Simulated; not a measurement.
# Al4K4O8, r2SCAN: a self-consistent calculation at fixed positions

Program: an electronic-structure code (development build), plane waves with its own PAW datasets. The cell is a slab in vacuum. It was generated, and needn't be a real material.

## Input

Lengths are in Å, energies in eV and positions fractional. Keys for the starting density, mixing and convergence are left out.

```yaml
crystal:
  lattice:
    - [5.494508, 0.0, 0.0]
    - [2.564789, -4.912311, 0.0]
    - [0.0, 0.0, 24.9279766]
  atoms:
    - { symbol: Al, position: [0.251244, 0.242782, 0.38582515] }
    - { symbol: Al, position: [0.584974, 0.560634, 0.56777962] }
    - { symbol: Al, position: [0.910996, 0.908998, 0.34098235] }
    - { symbol: Al, position: [0.251849, 0.232771, 0.52297387] }
    - { symbol: K, position: [0.58219, 0.576578, 0.43095998] }
    - { symbol: K, position: [0.931019, 0.888663, 0.61225701] }
    - { symbol: K, position: [0.924323, 0.907379, 0.47728402] }
    - { symbol: K, position: [0.257815, 0.22372, 0.65901765] }
    - { symbol: O, position: [0.076896, 0.083225, 0.36446873] }
    - { symbol: O, position: [0.421344, 0.406256, 0.54650675] }
    - { symbol: O, position: [0.085929, 0.58494, 0.36564632] }
    - { symbol: O, position: [0.421436, 0.901079, 0.5452725] }
    - { symbol: O, position: [0.242691, 0.244616, 0.45602641] }
    - { symbol: O, position: [0.582046, 0.568594, 0.6355705] }
    - { symbol: O, position: [0.590175, 0.071282, 0.36292792] }
    - { symbol: O, position: [0.92687, 0.394607, 0.54559359] }
kpoints:
  mp_grid: { grid: [4, 4, 1], shift: [0.5, 0.0, 0.0] }
magnetization:
  spin_polarized: false
scf:
  occupations: { method: fermi_dirac }
  lower_state_search: "off"
hamiltonian:
  pseudopotentials: { kind: paw }
  xc: r2scan
efield:
  axis: 3
  dipole_correction: true
basis:
  ecutwfc: 500
```

## Result

- Free energy: -12898.0112 eV per cell, -806.1257 eV per atom (its zero depends on the PAW datasets)
- Energy extrapolated to zero smearing: -12898.0112 eV per cell
- Valence electrons: 96
- k-points at the start of the run: 8
- Spin: not polarised

Electrons near each atom are the smooth valence density's integral over a sphere (radii in Å: Al 1.40, K 1.40, O 0.95). The spheres may overlap, only waves up to 11 Å⁻¹ are summed, and the values aren't ionic charges.

| Atom | Electrons |
|---|---|
| Al 1 | 4.82 |
| Al 2 | 5.42 |
| Al 3 | 4.29 |
| Al 4 | 5.33 |
| K 5 | 7.80 |
| K 6 | 7.81 |
| K 7 | 7.81 |
| K 8 | 7.79 |
| O 9 | 5.89 |
| O 10 | 5.94 |
| O 11 | 5.84 |
| O 12 | 5.85 |
| O 13 | 5.88 |
| O 14 | 5.68 |
| O 15 | 5.87 |
| O 16 | 5.88 |

Long-wave Fourier components of the smooth valence density, as its integral over the cell times exp(-iG·r), in electrons:

| h k l | d, Å | Re | Im |
|---|---|---|---|
| 0 0 1 | 24.928 | -76.7 | -0.09 |
| 0 0 2 | 12.464 | 32.3 | 0.14 |
| 0 0 3 | 8.309 | 7.79 | 0.62 |
| 0 0 4 | 6.232 | -21.8 | -2.98 |
| 0 0 5 | 4.986 | 10.4 | 6.25 |
| 0 1 0 | 4.912 | 1.31 | -5.99 |
| 1 0 0 | 4.871 | 1.09 | -7.01 |
| 0 1 1 | 4.820 | 0.04 | -0.83 |
| 0 1 -1 | 4.820 | 0.04 | 8.54 |
| 1 0 1 | 4.780 | 0.21 | -0.36 |
| 1 0 -1 | 4.780 | -0.71 | 9.80 |
| 1 1 0 | 4.719 | -5.32 | -0.11 |
| 1 1 1 | 4.637 | 8.21 | 1.18 |
| 1 1 -1 | 4.637 | -1.81 | 0.57 |

This state isn't known to be the ground state.
